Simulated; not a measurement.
# Sb4YLi, a composed functional: a self-consistent calculation at fixed positions

Program: an electronic-structure code (development build), plane waves with its own PAW datasets. The cell is a known structure type with other elements put in, at an estimated volume. It was generated, and needn't be a real material.

## Input

Lengths are in Å, energies in eV and positions fractional. Keys for the starting density, mixing and convergence are left out.

```yaml
crystal:
  lattice:
    - [4.75906, 0.0, 0.0]
    - [-2.37953, 4.121468, 0.0]
    - [0.0, 0.0, 7.575601]
  atoms:
    - { symbol: Sb, position: [0.6667, 0.3333, 0.22249] }
    - { symbol: Sb, position: [0.6666, 0.3333, 0.77751] }
    - { symbol: Sb, position: [0.3333, 0.6667, 0.30839] }
    - { symbol: Sb, position: [0.3334, 0.6667, 0.69161] }
    - { symbol: "Y", position: [0.0, 0.0, 0.0] }
    - { symbol: Li, position: [0.0, 0.0, 0.5] }
kpoints:
  mp_grid: { grid: [5, 5, 3], shift: [0.0, 0.0, 0.5] }
magnetization:
  spin_polarized: false
scf:
  occupations: { method: fermi_dirac }
  lower_state_search: "off"
hamiltonian:
  pseudopotentials: { kind: paw }
  xc: { exchange: slater, correlation: pbe }
basis:
  ecutwfc: 420
```

## Result

- Free energy: -29013.3865 eV per cell, -4835.5644 eV per atom (its zero depends on the PAW datasets)
- Energy extrapolated to zero smearing: -29013.3421 eV per cell
- Valence electrons: 74
- k-points at the start of the run: 24
- Spin: not polarised

Electrons near each atom are the smooth valence density's integral over a sphere (radii in Å: Sb 1.40, Y 1.40, Li 1.40). The spheres may overlap, only waves up to 11 Å⁻¹ are summed, and the values aren't ionic charges.

| Atom | Electrons |
|---|---|
| Sb 1 | 13.23 |
| Sb 2 | 13.23 |
| Sb 3 | 13.18 |
| Sb 4 | 13.18 |
| Y 5 | 8.83 |
| Li 6 | 2.54 |

Long-wave Fourier components of the smooth valence density, as its integral over the cell times exp(-iG·r), in electrons:

| h k l | d, Å | Re | Im |
|---|---|---|---|
| 0 0 1 | 7.576 | 1.77 | 0.00 |
| 0 1 0 | 4.122 | -12.9 | -0.08 |
| 1 0 0 | 4.122 | -12.9 | 0.08 |
| 1 -1 0 | 4.122 | -12.9 | -0.08 |
| 0 0 2 | 3.788 | -26.6 | 0.00 |
| 0 1 1 | 3.620 | 6.17 | -9.29 |
| 0 1 -1 | 3.620 | 6.17 | -9.29 |
| 1 0 1 | 3.620 | 6.17 | 9.28 |
| 1 0 -1 | 3.620 | 6.17 | 9.30 |
| 1 -1 1 | 3.620 | 6.17 | -9.28 |
| 1 -1 -1 | 3.620 | 6.17 | -9.30 |
| 0 1 2 | 2.789 | 20.4 | 2.85 |
| 0 1 -2 | 2.789 | 20.4 | 2.85 |
| 1 0 2 | 2.789 | 20.4 | -2.84 |

This state isn't known to be the ground state.
